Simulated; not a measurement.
# C2H, r2SCAN: a self-consistent calculation at fixed positions

Program: an electronic-structure code (development build), plane waves with its own PAW datasets. The system is an isolated atom, molecule or cluster in a periodic box.

## Input

Lengths are in Å, energies in eV and positions fractional. Keys for the starting density, mixing and convergence are left out.

```yaml
crystal:
  lattice:
    - [8.70851, 0.0, 0.0]
    - [0.0, 8.985143, 0.0]
    - [0.0, 0.0, 11.142631]
  atoms:
    - { symbol: C, position: [0.490054952, 0.503074669, 0.492989299], spin: 0.0 }
    - { symbol: C, position: [0.476794847, 0.520442728, 0.598036593], spin: 1.0 }
    - { symbol: H, position: [0.523205153, 0.479557272, 0.401963407], spin: 0.0 }
kpoints:
  mp_grid: { grid: [1, 1, 1], shift: [0.0, 0.0, 0.0] }
magnetization:
  spin_polarized: true
scf:
  occupations: { method: fermi_dirac }
hamiltonian:
  pseudopotentials: { kind: paw }
  xc: r2scan
basis:
  ecutwfc: 500
```

## Result

- Free energy: -513.2676 eV per cell, -171.0892 eV per atom (its zero depends on the PAW datasets)
- Energy extrapolated to zero smearing: -513.2676 eV per cell
- Valence electrons: 9
- k-points at the start of the run: 1
- Spin: collinear
- Total spin moment of the cell: about 1.0 μB

Electrons near each atom are the smooth valence density's integral over a sphere (radii in Å: C 1.06, H 0.66). The spheres may overlap, only waves up to 11 Å⁻¹ are summed, and the values aren't ionic charges. The spin moments are the program's own, from other spheres that don't overlap.

| Atom | Electrons | Spin moment, μB |
|---|---|---|
| C 1 | 4.54 | -0.02 |
| C 2 | 4.07 | 0.30 |
| H 3 | 0.84 | 0.01 |

Long-wave Fourier components of the smooth valence density, as its integral over the cell times exp(-iG·r), in electrons:

| h k l | d, Å | Re | Im |
|---|---|---|---|
| 0 0 1 | 11.143 | -7.82 | 1.57 |
| 0 1 0 | 8.985 | -8.36 | 0.44 |
| 1 0 0 | 8.709 | -8.31 | -0.65 |
| 0 1 1 | 6.994 | 6.99 | -1.79 |
| 0 1 -1 | 6.994 | 7.56 | 1.06 |
| 1 0 1 | 6.862 | 7.54 | -0.86 |
| 1 0 -1 | 6.862 | 6.92 | 1.98 |
| 1 1 0 | 6.253 | 7.80 | 0.20 |
| 1 -1 0 | 6.253 | 7.66 | 1.01 |
| 0 0 2 | 5.571 | 5.03 | -2.19 |
| 1 1 1 | 5.453 | -6.82 | 1.14 |
| 1 1 -1 | 5.453 | -6.77 | -1.50 |
| 1 -1 1 | 5.453 | -7.23 | 0.43 |
| 1 -1 -1 | 5.453 | -6.12 | -2.13 |

This state isn't known to be the ground state.
